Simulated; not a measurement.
# W2O4, PBEsol +U: a self-consistent calculation at fixed positions

Program: an electronic-structure code (development build), plane waves with its own PAW datasets. The cell is a known structure type with other elements put in, at an estimated volume. It was generated, and needn't be a real material.

## Input

Lengths are in Å, energies in eV and positions fractional. Keys for the starting density, mixing and convergence are left out.

```yaml
crystal:
  lattice:
    - [4.79503683, 0.0, 0.0]
    - [0.0, 4.79503683, 0.0]
    - [0.0, 0.0, 3.1520255]
  atoms:
    - { symbol: W, position: [0.0, 0.0, 0.0], spin: 2.0 }
    - { symbol: W, position: [0.5, 0.5, 0.5], spin: 2.0 }
    - { symbol: O, position: [0.304, 0.304, 0.0] }
    - { symbol: O, position: [0.696, 0.696, 0.0] }
    - { symbol: O, position: [0.804, 0.196, 0.5] }
    - { symbol: O, position: [0.196, 0.804, 0.5] }
kpoints:
  mp_grid: { grid: [4, 4, 6], shift: [0.0, 0.0, 0.5] }
magnetization:
  spin_polarized: true
scf:
  occupations: { method: fermi_dirac }
hamiltonian:
  pseudopotentials: { kind: paw }
  xc: pbesol
  hubbard:
    projectors: all-electron-ortho-atomic
    sites: [{ species: W, l: d, u_eff: 2.74 }]
basis:
  ecutwfc: 420
```

## Result

- Free energy: -22751.2497 eV per cell, -3791.8749 eV per atom (its zero depends on the PAW datasets)
- Energy extrapolated to zero smearing: -22751.2291 eV per cell
- Valence electrons: 52
- k-points at the start of the run: 18
- Spin: collinear
- Total spin moment of the cell: about 4.0 μB

Electrons near each atom are the smooth valence density's integral over a sphere (radii in Å: W 1.40, O 0.95). The spheres may overlap, only waves up to 11 Å⁻¹ are summed, and the values aren't ionic charges. The spin moments are the program's own, from other spheres that don't overlap.

| Atom | Electrons | Spin moment, μB |
|---|---|---|
| W 1 | 12.65 | 1.07 |
| W 2 | 12.65 | 1.07 |
| O 3 | 5.76 | -0.03 |
| O 4 | 5.76 | -0.03 |
| O 5 | 5.76 | -0.03 |
| O 6 | 5.76 | -0.03 |

Long-wave Fourier components of the smooth valence density, as its integral over the cell times exp(-iG·r), in electrons:

| h k l | d, Å | Re | Im |
|---|---|---|---|
| 1 1 0 | 3.391 | 18.4 | 0.00 |
| 1 -1 0 | 3.391 | 18.4 | 0.00 |
| 0 1 1 | 2.634 | 6.93 | 0.00 |
| 0 1 -1 | 2.634 | 6.93 | 0.00 |
| 1 0 1 | 2.634 | 6.93 | 0.00 |
| 1 0 -1 | 2.634 | 6.93 | 0.00 |
| 0 2 0 | 2.397 | -0.63 | 0.00 |
| 2 0 0 | 2.397 | -0.63 | 0.00 |
| 1 1 1 | 2.309 | -12.7 | 0.00 |
| 1 1 -1 | 2.309 | -12.7 | 0.00 |
| 1 -1 1 | 2.309 | 12.7 | 0.00 |
| 1 -1 -1 | 2.309 | 12.7 | 0.00 |
| 1 2 0 | 2.144 | 7.86 | 0.00 |
| 1 -2 0 | 2.144 | -7.86 | 0.00 |

This state isn't known to be the ground state.
